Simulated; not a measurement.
# Hg2SiSe3, a composed functional: a self-consistent calculation at fixed positions

Program: an electronic-structure code (development build), plane waves with its own PAW datasets. The cell is a crystal's, with a point defect. It was generated, and needn't be a real material.

## Input

Lengths are in Å, energies in eV and positions fractional. Keys for the starting density, mixing and convergence are left out.

```yaml
crystal:
  lattice:
    - [-0.048518, 5.836026, 0.044688]
    - [5.828088, -0.048518, -0.062783]
    - [2.952019, 2.849456, -5.774423]
  atoms:
    - { symbol: Hg, position: [0.756851, 0.248749, 0.496446] }
    - { symbol: Hg, position: [0.51709, 0.528279, 0.976746] }
    - { symbol: Si, position: [0.25117, 0.762519, 0.482299] }
    - { symbol: Se, position: [0.301471, 0.34468, 0.792662] }
    - { symbol: Se, position: [0.647886, 0.075964, 0.243108] }
    - { symbol: Se, position: [0.914693, 0.872191, 0.777128] }
kpoints:
  mp_grid: { grid: [4, 4, 3], shift: [0.0, 0.5, 0.5] }
magnetization:
  spin_polarized: false
scf:
  occupations: { method: cold, width: 0.0225 }
  lower_state_search: "off"
hamiltonian:
  pseudopotentials: { kind: paw }
  xc: { exchange: pbe, correlation: none }
total_charge: 2
basis:
  ecutwfc: 420
```

## Result

- Free energy: -44265.3598 eV per cell, -7377.5600 eV per atom (its zero depends on the PAW datasets)
- Energy extrapolated to zero smearing: -44265.3598 eV per cell
- Valence electrons: 90
- k-points at the start of the run: 24
- Spin: not polarised

Electrons near each atom are the smooth valence density's integral over a sphere (radii in Å: Hg 1.40, Si 1.40, Se 1.40). The spheres may overlap, only waves up to 11 Å⁻¹ are summed, and the values aren't ionic charges.

| Atom | Electrons |
|---|---|
| Hg 1 | 18.32 |
| Hg 2 | 18.42 |
| Si 3 | 2.76 |
| Se 4 | 14.63 |
| Se 5 | 14.73 |
| Se 6 | 14.72 |

Long-wave Fourier components of the smooth valence density, as its integral over the cell times exp(-iG·r), in electrons:

| h k l | d, Å | Re | Im |
|---|---|---|---|
| 0 0 1 | 5.764 | 3.96 | 15.3 |
| 0 1 1 | 5.245 | -22.2 | 2.96 |
| 1 0 0 | 5.238 | -16.8 | 21.2 |
| 1 0 1 | 5.175 | -0.04 | -1.14 |
| 0 1 0 | 5.156 | -2.01 | -19.2 |
| 1 -1 0 | 4.157 | 11.3 | 7.31 |
| 1 1 1 | 4.090 | -12.9 | 0.93 |
| 1 -1 -1 | 3.414 | 27.9 | -33.9 |
| 1 1 2 | 3.342 | 26.3 | -31.9 |
| 1 -1 1 | 3.331 | 37.1 | 35.1 |
| 1 1 0 | 3.328 | 21.4 | 27.3 |
| 0 1 2 | 3.240 | -22.8 | -9.48 |
| 1 0 -1 | 3.232 | -26.7 | -23.1 |
| 1 0 2 | 3.187 | -7.64 | 6.29 |

This state isn't known to be the ground state.
